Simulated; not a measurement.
# Cs2Lu2Se2, PBE with spin-orbit coupling: a self-consistent calculation at fixed positions

Program: an electronic-structure code (development build), plane waves with its own PAW datasets. The cell is a known structure type with other elements put in, at an estimated volume. It was generated, and needn't be a real material.

## Input

Lengths are in Å, energies in eV and positions fractional. Keys for the starting density, mixing and convergence are left out.

```yaml
crystal:
  lattice:
    - [3.687382, 4.438753, 0.0]
    - [3.687382, -4.438753, 0.0]
    - [0.0, 0.0, -7.062893]
  atoms:
    - { symbol: Cs, position: [0.3721, 0.6279, 0.75] }
    - { symbol: Cs, position: [0.6279, 0.3721, 0.25] }
    - { symbol: Lu, position: [0.0, 0.0, 0.0] }
    - { symbol: Lu, position: [0.0, 0.0, 0.5] }
    - { symbol: Se, position: [0.8036, 0.1964, 0.75] }
    - { symbol: Se, position: [0.1964, 0.8036, 0.25] }
kpoints:
  mp_grid: { grid: [3, 3, 3], shift: [0.5, 0.5, 0.5] }
magnetization:
  noncollinear: true
  spin_orbit: true
scf:
  occupations: { method: fermi_dirac }
hamiltonian:
  pseudopotentials: { kind: paw_fr }
  xc: pbe
basis:
  ecutwfc: 420
```

## Result

- Free energy: -51789.8944 eV per cell, -8631.6491 eV per atom (its zero depends on the PAW datasets)
- Energy extrapolated to zero smearing: -51789.8087 eV per cell
- Valence electrons: 100
- k-points at the start of the run: 8
- Spin: spinor wavefunctions, with every site's spin moment under 0.01 μB

Electrons near each atom are the smooth valence density's integral over a sphere (radii in Å: Cs 1.40, Lu 1.40, Se 1.40). The spheres may overlap, only waves up to 11 Å⁻¹ are summed, and the values aren't ionic charges.

| Atom | Electrons |
|---|---|
| Cs 1 | 6.71 |
| Cs 2 | 6.71 |
| Lu 3 | 23.02 |
| Lu 4 | 23.02 |
| Se 5 | 15.26 |
| Se 6 | 15.26 |

Long-wave Fourier components of the smooth valence density, as its integral over the cell times exp(-iG·r), in electrons:

| h k l | d, Å | Re | Im |
|---|---|---|---|
| 0 1 0 | 5.673 | 44.7 | 0.00 |
| 1 0 0 | 5.673 | 44.7 | 0.00 |
| 1 -1 0 | 4.439 | 19.8 | 0.00 |
| 1 0 1 | 4.423 | -17.6 | 0.00 |
| 1 0 -1 | 4.423 | 17.6 | 0.00 |
| 0 1 1 | 4.423 | 17.6 | 0.00 |
| 0 1 -1 | 4.423 | -17.6 | 0.00 |
| 1 -1 1 | 3.758 | -24.1 | 0.00 |
| 1 -1 -1 | 3.758 | 24.1 | 0.00 |
| 1 1 0 | 3.687 | 71.1 | 0.00 |
| 0 0 2 | 3.531 | 4.89 | 0.00 |
| 0 1 2 | 2.998 | 31.1 | 0.00 |
| 0 1 -2 | 2.998 | 31.1 | 0.00 |
| 1 0 2 | 2.998 | 31.1 | 0.00 |

This state isn't known to be the ground state.
